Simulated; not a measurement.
# YbClC3O3, B3LYP: a self-consistent calculation at fixed positions

Program: an electronic-structure code (development build), plane waves with its own PAW datasets. The system is an isolated atom, molecule or cluster in a periodic box.

## Input

Lengths are in Å, energies in eV and positions fractional. Keys for the starting density, mixing and convergence are left out.

```yaml
crystal:
  lattice:
    - [13.504392, 0.0, 0.0]
    - [0.0, 13.504392, 0.0]
    - [0.0, 0.0, 13.504392]
  atoms:
    - { symbol: Yb, position: [0.5, 0.5, 0.5], spin: 0.7 }
    - { symbol: Cl, position: [0.611862744, 0.611862744, 0.611862744] }
    - { symbol: C, position: [0.615853415, 0.384146585, 0.384146585] }
    - { symbol: O, position: [0.665019111, 0.334980889, 0.334980889] }
    - { symbol: C, position: [0.384146585, 0.615853415, 0.384146585] }
    - { symbol: O, position: [0.334980889, 0.665019111, 0.334980889] }
    - { symbol: C, position: [0.384146585, 0.384146585, 0.615853415] }
    - { symbol: O, position: [0.334980889, 0.334980889, 0.665019111] }
  symmetry: { detect: false, time_reversal: true }
kpoints:
  mp_grid: { grid: [1, 1, 1], shift: [0, 0, 0] }
magnetization:
  spin_polarized: true
scf:
  occupations: { method: cold, width: 0.1029 }
hamiltonian:
  pseudopotentials: { kind: paw }
  xc: b3lyp
basis:
  ecutwfc: 420
```

## Result

- Free energy: -17354.0313 eV per cell, -2169.2539 eV per atom (its zero depends on the PAW datasets)
- Valence electrons: 61
- k-points at the start of the run: 1
- Spin: collinear
- Total spin moment of the cell: about -1.0 μB

Electrons near each atom are the smooth valence density's integral over a sphere (radii in Å: Yb 1.40, Cl 1.28, C 1.06, O 0.95). The spheres may overlap, only waves up to 11 Å⁻¹ are summed, and the values aren't ionic charges. The spin moments are the program's own, from other spheres that don't overlap.

| Atom | Electrons | Spin moment, μB |
|---|---|---|
| Yb 1 | 22.02 | -0.04 |
| Cl 2 | 6.19 | 0.00 |
| C 3 | 4.68 | -0.03 |
| O 4 | 5.96 | -0.03 |
| C 5 | 4.68 | -0.03 |
| O 6 | 5.97 | -0.04 |
| C 7 | 4.68 | -0.03 |
| O 8 | 5.97 | -0.04 |

Long-wave Fourier components of the smooth valence density, as its integral over the cell times exp(-iG·r), in electrons:

| h k l | d, Å | Re | Im |
|---|---|---|---|
| 0 0 1 | 13.504 | -46.1 | -3.01 |
| 0 1 0 | 13.504 | -46.1 | -3.01 |
| 1 0 0 | 13.504 | -46.1 | -3.09 |
| 0 1 1 | 9.549 | 40.4 | 1.94 |
| 0 1 -1 | 9.549 | 34.2 | 0.00 |
| 1 0 1 | 9.549 | 40.3 | 2.02 |
| 1 0 -1 | 9.549 | 34.2 | 0.05 |
| 1 1 0 | 9.549 | 40.3 | 2.02 |
| 1 -1 0 | 9.549 | 34.2 | 0.04 |
| 1 1 1 | 7.797 | -35.4 | -16.4 |
| 1 1 -1 | 7.797 | -30.6 | 15.9 |
| 1 -1 1 | 7.797 | -30.6 | 15.9 |
| 1 -1 -1 | 7.797 | -30.5 | -15.9 |
| 0 0 2 | 6.752 | 15.7 | 2.04 |

This state isn't known to be the ground state.
